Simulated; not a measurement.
# RuCl2, r2SCAN: a self-consistent calculation at fixed positions

Program: an electronic-structure code (development build), plane waves with its own PAW datasets. The cell is a known structure type with other elements put in, at an estimated volume. It was generated, and needn't be a real material.

## Input

Lengths are in Å, energies in eV and positions fractional. Keys for the starting density, mixing and convergence are left out.

```yaml
crystal:
  lattice:
    - [1.81505287, 3.14376235, 0.0]
    - [-1.81505287, 3.14376235, 0.0]
    - [0.0, 0.0, 5.80715536]
  atoms:
    - { symbol: Ru, position: [0.0, 0.0, 0.0] }
    - { symbol: Cl, position: [0.33333, 0.33334, 0.239] }
    - { symbol: Cl, position: [0.66667, 0.66666, 0.761] }
kpoints:
  mp_grid: { grid: [6, 6, 3], shift: [0.0, 0.0, 0.0] }
magnetization:
  spin_polarized: false
scf:
  occupations: { method: fermi_dirac }
  lower_state_search: "off"
hamiltonian:
  pseudopotentials: { kind: paw }
  xc: r2scan
basis:
  ecutwfc: 500
```

## Result

- Free energy: -8059.1764 eV per cell, -2686.3921 eV per atom (its zero depends on the PAW datasets)
- Energy extrapolated to zero smearing: -8059.1758 eV per cell
- Valence electrons: 30
- k-points at the start of the run: 17
- Spin: not polarised

Electrons near each atom are the smooth valence density's integral over a sphere (radii in Å: Ru 1.40, Cl 1.28). The spheres may overlap, only waves up to 11 Å⁻¹ are summed, and the values aren't ionic charges.

| Atom | Electrons |
|---|---|
| Ru 1 | 14.87 |
| Cl 2 | 6.23 |
| Cl 3 | 6.23 |

Long-wave Fourier components of the smooth valence density, as its integral over the cell times exp(-iG·r), in electrons:

| h k l | d, Å | Re | Im |
|---|---|---|---|
| 0 0 1 | 5.807 | 14.5 | 0.00 |
| 0 1 0 | 3.144 | 6.35 | 0.00 |
| 1 0 0 | 3.144 | 6.35 | 0.00 |
| 1 1 0 | 3.144 | 6.35 | 0.00 |
| 0 0 2 | 2.904 | 2.90 | 0.00 |
| 0 1 1 | 2.765 | 3.43 | 0.00 |
| 0 1 -1 | 2.765 | 13.9 | 0.00 |
| 1 0 1 | 2.765 | 3.43 | 0.00 |
| 1 0 -1 | 2.765 | 13.9 | 0.00 |
| 1 1 1 | 2.765 | 13.9 | 0.00 |
| 1 1 -1 | 2.765 | 3.43 | 0.00 |
| 0 1 2 | 2.133 | 7.71 | 0.00 |
| 0 1 -2 | 2.133 | 8.48 | 0.00 |
| 1 0 2 | 2.133 | 7.71 | 0.00 |

This state isn't known to be the ground state.
